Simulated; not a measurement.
# Fe2Li2F6, PBE: a self-consistent calculation at fixed positions

Program: an electronic-structure code (development build), plane waves with its own PAW datasets. The cell is a known structure type with other elements put in, at an estimated volume. It was generated, and needn't be a real material.

## Input

Lengths are in Å, energies in eV and positions fractional. Keys for the starting density, mixing and convergence are left out.

```yaml
crystal:
  lattice:
    - [2.92014129, 0.0, 0.0]
    - [1.46007065, -4.84540689, 0.0]
    - [0.0, 0.0, -7.12713429]
  symmetry: { detect: false, time_reversal: true }
  atoms:
    - { symbol: Fe, position: [0.0, 0.0, 0.0], spin: 4.0 }
    - { symbol: Fe, position: [0.0, 0.0, 0.5], spin: 4.0 }
    - { symbol: Li, position: [0.254, 0.492, 0.75] }
    - { symbol: Li, position: [0.746, 0.508, 0.25] }
    - { symbol: F, position: [0.9276, 0.1448, 0.75] }
    - { symbol: F, position: [0.0724, 0.8552, 0.25] }
    - { symbol: F, position: [0.6273, 0.7454, 0.9424] }
    - { symbol: F, position: [0.3727, 0.2546, 0.4424] }
    - { symbol: F, position: [0.3727, 0.2546, 0.0576] }
    - { symbol: F, position: [0.6273, 0.7454, 0.5576] }
kpoints:
  mp_grid: { grid: [6, 4, 3], shift: [0.5, 0.5, 0.5] }
magnetization:
  spin_polarized: true
scf:
  occupations: { method: gaussian, width: 0.0142 }
  lower_state_search: standard
hamiltonian:
  pseudopotentials: { kind: paw }
  xc: pbe
total_charge: -1
basis:
  ecutwfc: 420
```

## Result

- Free energy: -14214.6802 eV per cell, -1421.4680 eV per atom (its zero depends on the PAW datasets)
- Energy extrapolated to zero smearing: -14214.6796 eV per cell
- Valence electrons: 81
- k-points at the start of the run: 36
- Spin: collinear
- Total spin moment of the cell: about 0.0 μB

Electrons near each atom are the smooth valence density's integral over a sphere (radii in Å: Fe 1.40, Li 1.40, F 0.96). The spheres may overlap, only waves up to 11 Å⁻¹ are summed, and the values aren't ionic charges. The spin moments are the program's own, from other spheres that don't overlap.

| Atom | Electrons | Spin moment, μB |
|---|---|---|
| Fe 1 | 16.62 | 2.85 |
| Fe 2 | 16.62 | -2.85 |
| Li 3 | 2.63 | 0.00 |
| Li 4 | 2.63 | 0.00 |
| F 5 | 6.82 | 0.00 |
| F 6 | 6.82 | 0.00 |
| F 7 | 6.80 | 0.07 |
| F 8 | 6.80 | -0.07 |
| F 9 | 6.80 | 0.07 |
| F 10 | 6.80 | -0.07 |

Long-wave Fourier components of the smooth valence density, as its integral over the cell times exp(-iG·r), in electrons:

| h k l | d, Å | Re | Im |
|---|---|---|---|
| 0 1 0 | 4.845 | 30.3 | 0.00 |
| 0 1 1 | 4.007 | 1.14 | 0.00 |
| 0 1 -1 | 4.007 | -1.14 | 0.00 |
| 0 0 2 | 3.564 | 26.9 | 0.00 |
| 0 1 2 | 2.871 | 18.8 | 0.00 |
| 0 1 -2 | 2.871 | 18.8 | 0.00 |
| 1 1 0 | 2.796 | 16.8 | 0.00 |
| 1 0 0 | 2.796 | 16.8 | 0.00 |
| 1 1 1 | 2.603 | 6.17 | 0.00 |
| 1 1 -1 | 2.603 | -6.17 | 0.00 |
| 1 0 1 | 2.603 | -6.17 | 0.00 |
| 1 0 -1 | 2.603 | 6.17 | 0.00 |
| 0 2 0 | 2.423 | 1.80 | 0.00 |
| 0 2 1 | 2.294 | 8.86 | 0.00 |

This state isn't known to be the ground state.
